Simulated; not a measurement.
# I6Zr2, LDA: a self-consistent calculation at fixed positions

Program: an electronic-structure code (development build), plane waves with its own PAW datasets. The cell is a known structure type with other elements put in, then strained and with its atoms displaced. It was generated, and needn't be a real material.

## Input

Lengths are in Å, energies in eV and positions fractional. Keys for the starting density, mixing and convergence are left out.

```yaml
crystal:
  lattice:
    - [7.197526, -0.073278, 0.011978]
    - [-3.662224, 6.282021, -0.035905]
    - [-3.608781, 2.086318, 6.685332]
  atoms:
    - { symbol: I, position: [0.075853, 0.609836, 0.25614] }
    - { symbol: I, position: [0.414413, 0.239433, 0.242] }
    - { symbol: I, position: [0.765867, 0.918452, 0.288673] }
    - { symbol: I, position: [0.926071, 0.411471, 0.754866] }
    - { symbol: I, position: [0.597238, 0.763203, 0.719001] }
    - { symbol: I, position: [0.216376, 0.0435, 0.770684] }
    - { symbol: Zr, position: [0.150161, 0.795395, 0.537623] }
    - { symbol: Zr, position: [0.829001, 0.176415, 0.477186] }
kpoints:
  mp_grid: { grid: [3, 3, 3], shift: [0.0, 0.5, 0.0] }
magnetization:
  spin_polarized: false
scf:
  occupations: { method: fermi_dirac, width: 0.0235 }
  lower_state_search: "off"
hamiltonian:
  pseudopotentials: { kind: paw }
  xc: lda
basis:
  ecutwfc: 420
```

## Result

- Free energy: -52296.1313 eV per cell, -6537.0164 eV per atom (its zero depends on the PAW datasets)
- Energy extrapolated to zero smearing: -52296.1197 eV per cell
- Valence electrons: 126
- k-points at the start of the run: 14
- Spin: not polarised

Electrons near each atom are the smooth valence density's integral over a sphere (radii in Å: I 1.40, Zr 1.40). The spheres may overlap, only waves up to 11 Å⁻¹ are summed, and the values aren't ionic charges.

| Atom | Electrons |
|---|---|
| I 1 | 15.15 |
| I 2 | 15.11 |
| I 3 | 15.20 |
| I 4 | 15.17 |
| I 5 | 15.14 |
| I 6 | 15.13 |
| Zr 7 | 10.04 |
| Zr 8 | 10.05 |

Long-wave Fourier components of the smooth valence density, as the integral over the cell of the density times exp(-iG·r), in electrons:

| h k l | d, Å | Re | Im |
|---|---|---|---|
| 0 0 1 | 6.701 | -23.7 | 0.96 |
| 1 -1 -1 | 5.991 | 11.6 | -6.25 |
| 0 1 0 | 5.979 | 12.3 | 5.41 |
| 1 0 0 | 5.905 | 16.2 | 1.66 |
| 1 -1 0 | 5.351 | -10.5 | -2.79 |
| 0 1 1 | 5.282 | -12.0 | -5.87 |
| 1 0 -1 | 5.270 | -10.1 | -10.4 |
| 0 1 -1 | 3.933 | -2.96 | -6.33 |
| 1 -1 -2 | 3.912 | -3.76 | 3.74 |
| 1 0 1 | 3.896 | -4.64 | -3.78 |
| 1 -2 -1 | 3.635 | -27.9 | -2.15 |
| 2 -1 -1 | 3.598 | -16.3 | -0.03 |
| 1 1 0 | 3.572 | -16.2 | 2.71 |
| 1 -1 1 | 3.400 | 4.07 | -7.22 |

This state isn't known to be the ground state.
